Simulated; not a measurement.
# Sn2Ti2Co2Cu2Y2Si2, a composed functional: a self-consistent calculation at fixed positions

Program: an electronic-structure code (development build), plane waves with its own PAW datasets. The cell is a stack of two films. It was generated, and needn't be a real material.

## Input

Lengths are in Å, energies in eV and positions fractional. Keys for the starting density, mixing and convergence are left out.

```yaml
crystal:
  lattice:
    - [6.619385, -0.057786, 0.054778]
    - [-0.036054, 4.091371, -0.038061]
    - [0.069976, -0.07793, 8.357138]
  atoms:
    - { symbol: Sn, position: [0.313545, 0.320757, 0.136083] }
    - { symbol: Sn, position: [0.806227, 0.842907, 0.341925] }
    - { symbol: Ti, position: [0.039792, 0.766633, 0.120074] }
    - { symbol: Ti, position: [0.548416, 0.269637, 0.351618] }
    - { symbol: Co, position: [0.773492, 0.28042, 0.113795] }
    - { symbol: Co, position: [0.280998, 0.729189, 0.331258] }
    - { symbol: Cu, position: [0.283684, 0.134005, 0.549518] }
    - { symbol: Cu, position: [0.813038, 0.141513, 0.827971] }
    - { symbol: "Y", position: [0.048014, 0.630461, 0.694317] }
    - { symbol: "Y", position: [0.546878, 0.672076, 0.691968] }
    - { symbol: Si, position: [0.774675, 0.064034, 0.554437] }
    - { symbol: Si, position: [0.308945, 0.184176, 0.856826] }
kpoints:
  mp_grid: { grid: [3, 5, 2], shift: [0.0, 0.5, 0.5] }
magnetization:
  spin_polarized: false
scf:
  occupations: { method: fermi_dirac }
  lower_state_search: "off"
hamiltonian:
  pseudopotentials: { kind: paw }
  xc: { exchange: { rpw86: 0.7, b88: 0.3 }, correlation: lyp }
basis:
  ecutwfc: 420
```

## Result

- Free energy: -49787.2439 eV per cell, -4148.9370 eV per atom (its zero depends on the PAW datasets)
- Energy extrapolated to zero smearing: -49787.0643 eV per cell
- Valence electrons: 154
- k-points at the start of the run: 15
- Spin: not polarised

Electrons near each atom are the smooth valence density's integral over a sphere (radii in Å: Sn 1.40, Ti 1.40, Co 1.39, Cu 1.40, Y 1.40, Si 1.40). The spheres may overlap, only waves up to 11 Å⁻¹ are summed, and the values aren't ionic charges.

| Atom | Electrons |
|---|---|
| Sn 1 | 12.76 |
| Sn 2 | 13.05 |
| Ti 3 | 11.08 |
| Ti 4 | 11.41 |
| Co 5 | 16.54 |
| Co 6 | 16.81 |
| Cu 7 | 18.69 |
| Cu 8 | 18.66 |
| Y 9 | 8.97 |
| Y 10 | 9.09 |
| Si 11 | 4.44 |
| Si 12 | 3.44 |

Long-wave Fourier components of the smooth valence density, as its integral over the cell times exp(-iG·r), in electrons:

| h k l | d, Å | Re | Im |
|---|---|---|---|
| 0 0 1 | 8.355 | -9.53 | -18.1 |
| 1 0 0 | 6.618 | 1.31 | 0.04 |
| 1 0 1 | 5.230 | 7.28 | 28.2 |
| 1 0 -1 | 5.147 | 25.6 | 15.6 |
| 0 0 2 | 4.178 | -18.8 | -7.77 |
| 0 1 0 | 4.090 | 12.3 | -16.8 |
| 0 1 -1 | 3.701 | -17.8 | -22.9 |
| 0 1 1 | 3.647 | -0.85 | -5.93 |
| 1 0 2 | 3.559 | -16.5 | -19.8 |
| 1 0 -2 | 3.507 | 12.0 | -6.05 |
| 1 -1 0 | 3.507 | -9.36 | -6.84 |
| 1 1 0 | 3.453 | 20.0 | 21.5 |
| 2 0 0 | 3.309 | -41.9 | 24.8 |
| 1 -1 1 | 3.262 | -28.4 | 15.1 |

This state isn't known to be the ground state.
